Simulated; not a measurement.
# LaHg2O4I, PBE: a self-consistent calculation at fixed positions

Program: an electronic-structure code (development build), plane waves with its own PAW datasets. The cell is a known structure type with other elements put in, then strained and with its atoms displaced. It was generated, and needn't be a real material.

## Input

Lengths are in Å, energies in eV and positions fractional. Keys for the starting density, mixing and convergence are left out.

```yaml
crystal:
  lattice:
    - [3.87409, 0.008621, -0.070475]
    - [0.008621, 3.960839, -0.062132]
    - [-0.170085, -0.149948, 9.607046]
  atoms:
    - { symbol: La, position: [0.957099, 0.975705, 0.982822] }
    - { symbol: Hg, position: [0.476426, 0.469745, 0.738407] }
    - { symbol: Hg, position: [0.510389, 0.502797, 0.268045] }
    - { symbol: O, position: [0.459869, 0.031139, 0.839707] }
    - { symbol: O, position: [0.038719, 0.466124, 0.851319] }
    - { symbol: O, position: [0.485873, 0.98238, 0.144921] }
    - { symbol: O, position: [0.99894, 0.530618, 0.147982] }
    - { symbol: I, position: [0.987584, 0.004349, 0.484213] }
kpoints:
  mp_grid: { grid: [5, 5, 2], shift: [0.5, 0.5, 0.5] }
magnetization:
  spin_polarized: true
scf:
  occupations: { method: fermi_dirac }
hamiltonian:
  pseudopotentials: { kind: paw }
  xc: pbe
total_charge: 1
basis:
  ecutwfc: 420
```

## Result

- Free energy: -43664.9743 eV per cell, -5458.1218 eV per atom (its zero depends on the PAW datasets)
- Energy extrapolated to zero smearing: -43664.8535 eV per cell
- Valence electrons: 91
- k-points at the start of the run: 25
- Spin: collinear
- Total spin moment of the cell: about 2.0 μB

Electrons near each atom are the smooth valence density's integral over a sphere (radii in Å: La 1.40, Hg 1.40, O 0.95, I 1.40). The spheres may overlap, only waves up to 11 Å⁻¹ are summed, and the values aren't ionic charges. The spin moments are the program's own, from other spheres that don't overlap.

| Atom | Electrons | Spin moment, μB |
|---|---|---|
| La 1 | 8.30 | 0.02 |
| Hg 2 | 18.56 | 0.07 |
| Hg 3 | 18.36 | 0.11 |
| O 4 | 5.60 | 0.19 |
| O 5 | 5.59 | 0.20 |
| O 6 | 5.46 | 0.62 |
| O 7 | 5.46 | 0.59 |
| I 8 | 14.85 | 0.14 |

Long-wave Fourier components of the smooth valence density, as its integral over the cell times exp(-iG·r), in electrons:

| h k l | d, Å | Re | Im |
|---|---|---|---|
| 0 0 1 | 9.599 | 3.98 | -0.14 |
| 0 0 2 | 4.799 | -18.6 | 5.13 |
| 0 1 0 | 3.959 | -11.2 | -2.52 |
| 1 0 0 | 3.872 | -11.4 | -1.62 |
| 0 1 -1 | 3.701 | -9.43 | 1.22 |
| 1 0 -1 | 3.636 | -8.08 | -0.32 |
| 0 1 1 | 3.621 | 1.86 | 0.93 |
| 1 0 1 | 3.547 | 1.09 | -1.81 |
| 0 0 3 | 3.200 | -16.1 | -3.40 |
| 0 1 -2 | 3.102 | 36.1 | 1.24 |
| 1 0 -2 | 3.068 | 38.3 | 1.66 |
| 0 1 2 | 3.009 | 40.1 | 4.22 |
| 1 0 2 | 2.962 | 38.7 | 5.69 |
| 1 1 0 | 2.773 | 18.4 | 4.66 |

This state isn't known to be the ground state.
